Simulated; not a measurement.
# Hg4Br4Si2NdRu2, r2SCAN: a self-consistent calculation at fixed positions

Program: an electronic-structure code (development build), plane waves with its own PAW datasets. The cell is a stack of two films. It was generated, and needn't be a real material.

## Input

Lengths are in Å, energies in eV and positions fractional. Keys for the starting density, mixing and convergence are left out.

```yaml
crystal:
  lattice:
    - [5.979942, -0.003621, -0.031701]
    - [1.500903, 3.999754, -0.094018]
    - [-0.070396, -0.288262, 13.704547]
  atoms:
    - { symbol: Hg, position: [0.747566, 0.616182, 0.314256] }
    - { symbol: Hg, position: [0.074492, 0.404074, 0.652219] }
    - { symbol: Hg, position: [0.134902, 0.388043, 0.229257] }
    - { symbol: Hg, position: [0.442215, 0.293126, 0.600514] }
    - { symbol: Br, position: [0.057333, 0.89288, 0.038285] }
    - { symbol: Br, position: [0.393562, 0.775345, 0.402131] }
    - { symbol: Br, position: [0.575947, 0.182465, 0.158317] }
    - { symbol: Br, position: [0.814701, 0.05506, 0.531508] }
    - { symbol: Si, position: [0.460004, 0.614348, 0.9288] }
    - { symbol: Si, position: [0.784957, 0.931476, 0.748592] }
    - { symbol: Nd, position: [0.12198, 0.236716, 0.852227] }
    - { symbol: Ru, position: [0.665593, 0.996953, 0.906209] }
    - { symbol: Ru, position: [0.567961, 0.502937, 0.782158] }
kpoints:
  mp_grid: { grid: [3, 5, 2], shift: [0.0, 0.5, 0.0] }
magnetization:
  spin_polarized: false
scf:
  occupations: { method: fermi_dirac, width: 0.1091 }
  lower_state_search: standard
hamiltonian:
  pseudopotentials: { kind: paw }
  xc: r2scan
total_charge: -1
basis:
  ecutwfc: 500
```

## Result

- Free energy: -86874.3875 eV per cell, -6682.6452 eV per atom (its zero depends on the PAW datasets)
- Energy extrapolated to zero smearing: -86874.1015 eV per cell
- Valence electrons: 163
- k-points at the start of the run: 16
- Spin: not polarised

Electrons near each atom are the smooth valence density's integral over a sphere (radii in Å: Hg 1.40, Br 1.40, Si 1.40, Nd 1.40, Ru 1.40). The spheres may overlap, only waves up to 11 Å⁻¹ are summed, and the values aren't ionic charges.

| Atom | Electrons |
|---|---|
| Hg 1 | 18.79 |
| Hg 2 | 19.07 |
| Hg 3 | 18.64 |
| Hg 4 | 19.18 |
| Br 5 | 6.12 |
| Br 6 | 6.26 |
| Br 7 | 6.10 |
| Br 8 | 6.34 |
| Si 9 | 3.96 |
| Si 10 | 3.74 |
| Nd 11 | 11.58 |
| Ru 12 | 15.35 |
| Ru 13 | 15.49 |

Long-wave Fourier components of the smooth valence density, as its integral over the cell times exp(-iG·r), in electrons:

| h k l | d, Å | Re | Im |
|---|---|---|---|
| 0 0 1 | 13.695 | -6.47 | 20.5 |
| 0 0 2 | 6.847 | -32.5 | 2.06 |
| 1 0 0 | 5.600 | -5.33 | 4.71 |
| 1 0 1 | 5.193 | 6.17 | -8.26 |
| 1 0 -1 | 5.174 | -0.08 | 16.9 |
| 0 0 3 | 4.565 | 7.18 | 39.4 |
| 1 0 2 | 4.346 | -35.1 | -9.47 |
| 1 0 -2 | 4.324 | 17.3 | 10.5 |
| 0 1 0 | 3.998 | -28.5 | -27.5 |
| 1 1 0 | 3.980 | -31.6 | 7.96 |
| 0 1 -1 | 3.882 | -0.76 | 2.03 |
| 1 1 -1 | 3.862 | 17.3 | -12.2 |
| 0 1 1 | 3.795 | 39.1 | 9.90 |
| 1 1 1 | 3.783 | -4.63 | 11.7 |

This state isn't known to be the ground state.
